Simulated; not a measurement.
# P4, PBE: a self-consistent calculation at fixed positions

Program: an electronic-structure code (development build), plane waves with its own PAW datasets. The cell is disordered. It was generated, and needn't be a real material.

## Input

Lengths are in Å, energies in eV and positions fractional. Keys for the starting density, mixing and convergence are left out.

```yaml
crystal:
  lattice:
    - [5.18777, 0.034179, -0.05337]
    - [0.489028, 4.082059, -1.007299]
    - [0.331391, -0.615329, 4.171043]
  atoms:
    - { symbol: P, position: [0.645924, 0.486358, 0.534053] }
    - { symbol: P, position: [0.463489, 0.900005, 0.192156] }
    - { symbol: P, position: [0.145424, 0.495681, 0.292603] }
    - { symbol: P, position: [0.962989, 0.909328, 0.950706] }
kpoints:
  mp_grid: { grid: [4, 5, 5], shift: [0.0, 0.5, 0.0] }
magnetization:
  spin_polarized: false
scf:
  occupations: { method: cold, width: 0.1093 }
  lower_state_search: "off"
hamiltonian:
  pseudopotentials: { kind: paw }
  xc: pbe
basis:
  ecutwfc: 420
```

## Result

- Free energy: -3019.2533 eV per cell, -754.8133 eV per atom (its zero depends on the PAW datasets)
- Energy extrapolated to zero smearing: -3019.2530 eV per cell
- Valence electrons: 20
- k-points at the start of the run: 51
- Spin: not polarised

Electrons near each atom are the smooth valence density's integral over a sphere (radii in Å: P 1.39). The spheres may overlap, only waves up to 11 Å⁻¹ are summed, and the values aren't ionic charges.

| Atom | Electrons |
|---|---|
| P 1 | 4.06 |
| P 2 | 4.11 |
| P 3 | 4.11 |
| P 4 | 4.06 |

Long-wave Fourier components of the smooth valence density, as its integral over the cell times exp(-iG·r), in electrons:

| h k l | d, Å | Re | Im |
|---|---|---|---|
| 1 0 0 | 5.109 | 0.02 | 0.04 |
| 0 0 1 | 3.906 | 0.17 | -3.60 |
| 0 1 0 | 3.888 | -0.90 | 2.66 |
| 0 1 -1 | 3.494 | 4.34 | 1.25 |
| 1 1 0 | 3.365 | 0.19 | 0.00 |
| 1 0 1 | 3.304 | -0.37 | 0.11 |
| 1 0 -1 | 2.935 | 3.54 | -1.45 |
| 1 1 -1 | 2.933 | -0.07 | -1.06 |
| 1 -1 0 | 2.880 | -0.07 | 0.05 |
| 1 -1 1 | 2.839 | 2.33 | 3.25 |
| 2 0 0 | 2.555 | 1.37 | -1.12 |
| 0 1 1 | 2.348 | 2.13 | 0.84 |
| 2 1 0 | 2.312 | 0.98 | 2.64 |
| 1 1 1 | 2.286 | -0.06 | 1.72 |

This state isn't known to be the ground state.
